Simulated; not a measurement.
# Sr4Sn8Ag8, revPBE: a self-consistent calculation at fixed positions

Program: an electronic-structure code (development build), plane waves with its own PAW datasets. The cell is strained, with displaced atoms. It was generated, and needn't be a real material.

## Input

Lengths are in Å, energies in eV and positions fractional. Keys for the starting density, mixing and convergence are left out.

```yaml
crystal:
  lattice:
    - [2.23496, 2.26248, 5.850529]
    - [9.222065, -0.144802, -0.054711]
    - [2.23127, 6.887984, -5.889089]
  atoms:
    - { symbol: Sr, position: [0.001658, 0.9957, 0.006161] }
    - { symbol: Sr, position: [0.993506, 0.508681, 0.007552] }
    - { symbol: Sr, position: [0.481427, 0.260773, 0.50412] }
    - { symbol: Sr, position: [0.509273, 0.742602, 0.50959] }
    - { symbol: Sn, position: [0.079223, 0.157824, 0.318833] }
    - { symbol: Sn, position: [0.064666, 0.662495, 0.303923] }
    - { symbol: Sn, position: [0.567213, 0.413701, 0.806718] }
    - { symbol: Sn, position: [0.554578, 0.922765, 0.816274] }
    - { symbol: Sn, position: [0.430014, 0.098034, 0.193326] }
    - { symbol: Sn, position: [0.423578, 0.598028, 0.185303] }
    - { symbol: Sn, position: [0.928542, 0.346315, 0.696289] }
    - { symbol: Sn, position: [0.931598, 0.840982, 0.693265] }
    - { symbol: Ag, position: [0.122559, 0.076636, 0.617036] }
    - { symbol: Ag, position: [0.118406, 0.566632, 0.624016] }
    - { symbol: Ag, position: [0.612177, 0.3158, 0.115766] }
    - { symbol: Ag, position: [0.627229, 0.803487, 0.120835] }
    - { symbol: Ag, position: [0.358974, 0.196517, 0.86983] }
    - { symbol: Ag, position: [0.364865, 0.690331, 0.885129] }
    - { symbol: Ag, position: [0.871404, 0.438651, 0.376454] }
    - { symbol: Ag, position: [0.87651, 0.940035, 0.371019] }
kpoints:
  mp_grid: { grid: [3, 3, 2], shift: [0.5, 0.5, 0.5] }
magnetization:
  spin_polarized: false
scf:
  occupations: { method: fermi_dirac }
  lower_state_search: "off"
hamiltonian:
  pseudopotentials: { kind: paw }
  xc: revpbe
basis:
  ecutwfc: 420
```

## Result

- Free energy: -123214.7528 eV per cell, -6160.7376 eV per atom (its zero depends on the PAW datasets)
- Energy extrapolated to zero smearing: -123214.6516 eV per cell
- Valence electrons: 304
- k-points at the start of the run: 9
- Spin: not polarised

Electrons near each atom are the smooth valence density's integral over a sphere (radii in Å: Sr 1.40, Sn 1.40, Ag 1.40). The spheres may overlap, only waves up to 11 Å⁻¹ are summed, and the values aren't ionic charges.

| Atom | Electrons |
|---|---|
| Sr 1 | 8.01 |
| Sr 2 | 8.02 |
| Sr 3 | 8.01 |
| Sr 4 | 8.01 |
| Sn 5 | 12.38 |
| Sn 6 | 12.38 |
| Sn 7 | 12.37 |
| Sn 8 | 12.37 |
| Sn 9 | 12.34 |
| Sn 10 | 12.40 |
| Sn 11 | 12.39 |
| Sn 12 | 12.32 |
| Ag 13 | 18.15 |
| Ag 14 | 18.13 |
| Ag 15 | 18.11 |
| Ag 16 | 18.16 |
| Ag 17 | 18.16 |
| Ag 18 | 18.15 |
| Ag 19 | 18.11 |
| Ag 20 | 18.11 |

Long-wave Fourier components of the smooth valence density, as its integral over the cell times exp(-iG·r), in electrons:

| h k l | d, Å | Re | Im |
|---|---|---|---|
| 0 0 1 | 8.589 | 1.77 | 0.06 |
| 0 1 0 | 8.235 | -3.04 | -0.36 |
| 0 1 1 | 7.258 | 2.05 | 2.79 |
| 1 1 0 | 6.116 | -2.17 | -0.11 |
| 1 0 0 | 5.957 | 1.42 | -4.05 |
| 1 0 -1 | 5.867 | -98.5 | -0.86 |
| 1 1 -1 | 5.204 | 1.43 | 3.63 |
| 0 1 -1 | 5.156 | -4.15 | 4.54 |
| 1 1 1 | 4.786 | 3.21 | 0.94 |
| 0 1 2 | 4.457 | 1.29 | 5.27 |
| 1 -1 -1 | 4.442 | -1.65 | 2.62 |
| 0 2 1 | 4.307 | -35.2 | 2.31 |
| 0 0 2 | 4.294 | -30.6 | -0.93 |
| 1 0 1 | 4.287 | -36.3 | -0.88 |

This state isn't known to be the ground state.
